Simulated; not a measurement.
# HCu3, ωPBEh: a self-consistent calculation at fixed positions

Program: an electronic-structure code (development build), plane waves with its own PAW datasets. The cell is a known structure type with other elements put in, at an estimated volume. It was generated, and needn't be a real material.

## Input

Lengths are in Å, energies in eV and positions fractional. Keys for the starting density, mixing and convergence are left out.

```yaml
crystal:
  lattice:
    - [3.6498, 0.0, 0.0]
    - [0.0, 3.6498, 0.0]
    - [0.0, 0.0, 3.6498]
  atoms:
    - { symbol: H, position: [0.0, 0.0, 0.0] }
    - { symbol: Cu, position: [0.0, 0.5, 0.5] }
    - { symbol: Cu, position: [0.5, 0.0, 0.5] }
    - { symbol: Cu, position: [0.5, 0.5, 0.0] }
kpoints:
  mp_grid: { grid: [3, 3, 3], shift: [0, 0, 0] }
magnetization:
  spin_polarized: false
scf:
  occupations: { method: fermi_dirac }
hamiltonian:
  pseudopotentials: { kind: paw }
  xc: wpbeh
basis:
  ecutwfc: 420
```

## Result

The hybrid ran on the mesh above. Its free energy and density were then corrected to a 5×5×5 mesh, by adding the change that a PBE run showed between the two meshes.

- Free energy: -19887.5192 eV per cell, -4971.8798 eV per atom (its zero depends on the PAW datasets)
- Valence electrons: 58
- k-points at the start of the run: 4
- Spin: not polarised

Electrons near each atom are the smooth valence density's integral over a sphere (radii in Å: H 0.66, Cu 1.40). The spheres may overlap, only waves up to 11 Å⁻¹ are summed, and the values aren't ionic charges.

| Atom | Electrons |
|---|---|
| H 1 | 0.43 |
| Cu 2 | 18.48 |
| Cu 3 | 18.48 |
| Cu 4 | 18.48 |

Long-wave Fourier components of the smooth valence density, as its integral over the cell times exp(-iG·r), in electrons:

| h k l | d, Å | Re | Im |
|---|---|---|---|
| 0 0 1 | 3.650 | -15.1 | 0.00 |
| 0 1 0 | 3.650 | -15.1 | 0.00 |
| 1 0 0 | 3.650 | -15.1 | 0.00 |
| 0 1 1 | 2.581 | -13.0 | 0.00 |
| 0 1 -1 | 2.581 | -13.0 | 0.00 |
| 1 0 1 | 2.581 | -13.0 | 0.00 |
| 1 0 -1 | 2.581 | -13.0 | 0.00 |
| 1 1 0 | 2.581 | -13.0 | 0.00 |
| 1 -1 0 | 2.581 | -13.0 | 0.00 |
| 1 1 1 | 2.107 | 36.1 | 0.00 |
| 1 1 -1 | 2.107 | 36.1 | 0.00 |
| 1 -1 1 | 2.107 | 36.1 | 0.00 |
| 1 -1 -1 | 2.107 | 36.1 | 0.00 |
| 0 0 2 | 1.825 | 32.1 | 0.00 |

This state isn't known to be the ground state.
